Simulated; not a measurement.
# Ca2C2Y2H2, r2SCAN: a self-consistent calculation at fixed positions

Program: an electronic-structure code (development build), plane waves with its own PAW datasets. The cell is a known structure type with other elements put in, at an estimated volume. It was generated, and needn't be a real material.

## Input

Lengths are in Å, energies in eV and positions fractional. Keys for the starting density, mixing and convergence are left out.

```yaml
crystal:
  lattice:
    - [4.158229, 0.0, 0.0]
    - [0.0, 4.158229, 0.0]
    - [0.0, 0.0, 8.06762]
  atoms:
    - { symbol: Ca, position: [0.25, 0.25, 0.15473] }
    - { symbol: Ca, position: [0.75, 0.75, 0.84527] }
    - { symbol: C, position: [0.75, 0.25, 0.5] }
    - { symbol: C, position: [0.25, 0.75, 0.5] }
    - { symbol: "Y", position: [0.25, 0.25, 0.65441] }
    - { symbol: "Y", position: [0.75, 0.75, 0.34559] }
    - { symbol: H, position: [0.75, 0.25, 0.0] }
    - { symbol: H, position: [0.25, 0.75, 0.0] }
kpoints:
  mp_grid: { grid: [4, 4, 3], shift: [0.0, 0.0, 0.5] }
magnetization:
  spin_polarized: false
scf:
  occupations: { method: fermi_dirac }
  lower_state_search: "off"
hamiltonian:
  pseudopotentials: { kind: paw }
  xc: r2scan
basis:
  ecutwfc: 500
```

## Result

- Free energy: -11896.6986 eV per cell, -1487.0873 eV per atom (its zero depends on the PAW datasets)
- Energy extrapolated to zero smearing: -11896.6430 eV per cell
- Valence electrons: 52
- k-points at the start of the run: 12
- Spin: not polarised

Electrons near each atom are the smooth valence density's integral over a sphere (radii in Å: Ca 1.40, C 1.06, Y 1.40, H 0.66). The spheres may overlap, only waves up to 11 Å⁻¹ are summed, and the values aren't ionic charges.

| Atom | Electrons |
|---|---|
| Ca 1 | 8.45 |
| Ca 2 | 8.45 |
| C 3 | 3.51 |
| C 4 | 3.51 |
| Y 5 | 9.04 |
| Y 6 | 9.04 |
| H 7 | 0.61 |
| H 8 | 0.61 |

Long-wave Fourier components of the smooth valence density, as its integral over the cell times exp(-iG·r), in electrons:

| h k l | d, Å | Re | Im |
|---|---|---|---|
| 0 0 1 | 8.068 | -6.56 | 0.00 |
| 0 0 2 | 4.034 | -1.76 | 0.00 |
| 0 1 1 | 3.696 | -0.06 | 0.00 |
| 0 1 -1 | 3.696 | 0.06 | 0.00 |
| 1 0 1 | 3.696 | -0.06 | 0.00 |
| 1 0 -1 | 3.696 | 0.06 | 0.00 |
| 1 1 0 | 2.940 | -15.0 | 0.00 |
| 1 -1 0 | 2.940 | 15.0 | 0.00 |
| 0 1 2 | 2.895 | -19.5 | 0.00 |
| 0 1 -2 | 2.895 | 19.5 | 0.00 |
| 1 0 2 | 2.895 | -19.5 | 0.00 |
| 1 0 -2 | 2.895 | 19.5 | 0.00 |
| 1 1 1 | 2.763 | -3.42 | 0.00 |
| 1 1 -1 | 2.763 | -3.42 | 0.00 |

This state isn't known to be the ground state.
